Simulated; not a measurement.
# BaS, r2SCAN: a self-consistent calculation at fixed positions

Program: an electronic-structure code (development build), plane waves with its own PAW datasets. The system is an isolated atom, molecule or cluster in a periodic box.

## Input

Lengths are in Å, energies in eV and positions fractional. Keys for the starting density, mixing and convergence are left out.

```yaml
crystal:
  lattice:
    - [12.051763, 0.0, 0.0]
    - [0.0, 12.429901, 0.0]
    - [0.0, 0.0, 12.804449]
  atoms:
    - { symbol: Ba, position: [0.539835314, 0.431140786, 0.42124813], spin: 1.0 }
    - { symbol: S, position: [0.460164686, 0.568859214, 0.57875187], spin: 1.0 }
kpoints:
  mp_grid: { grid: [1, 1, 1], shift: [0.0, 0.0, 0.0] }
magnetization:
  spin_polarized: true
scf:
  occupations: { method: fermi_dirac, width: 0.0671 }
hamiltonian:
  pseudopotentials: { kind: paw }
  xc: r2scan
basis:
  ecutwfc: 500
```

## Result

- Free energy: -6869.9487 eV per cell, -3434.9744 eV per atom (its zero depends on the PAW datasets)
- Energy extrapolated to zero smearing: -6869.9487 eV per cell
- Valence electrons: 16
- k-points at the start of the run: 1
- Spin: collinear, with every site's spin moment under 0.01 μB

Electrons near each atom are the smooth valence density's integral over a sphere (radii in Å: Ba 1.40, S 1.32). The spheres may overlap, only waves up to 11 Å⁻¹ are summed, and the values aren't ionic charges.

| Atom | Electrons |
|---|---|
| Ba 1 | 7.38 |
| S 2 | 5.11 |

Long-wave Fourier components of the smooth valence density, as its integral over the cell times exp(-iG·r), in electrons:

| h k l | d, Å | Re | Im |
|---|---|---|---|
| 0 0 1 | 12.804 | -13.3 | -0.94 |
| 0 1 0 | 12.430 | -13.7 | -0.83 |
| 1 0 0 | 12.052 | -14.5 | 0.50 |
| 0 1 1 | 8.919 | 8.60 | 1.40 |
| 0 1 -1 | 8.919 | 14.2 | -0.13 |
| 1 0 1 | 8.776 | 13.8 | 0.49 |
| 1 0 -1 | 8.776 | 10.5 | -1.26 |
| 1 1 0 | 8.652 | 13.9 | 0.37 |
| 1 -1 0 | 8.652 | 11.0 | -1.19 |
| 1 1 1 | 7.169 | -10.5 | -1.17 |
| 1 1 -1 | 7.169 | -12.8 | 0.61 |
| 1 -1 1 | 7.169 | -13.2 | 0.37 |
| 1 -1 -1 | 7.169 | -5.24 | 1.45 |
| 0 0 2 | 6.402 | 7.08 | 1.43 |

This state isn't known to be the ground state.
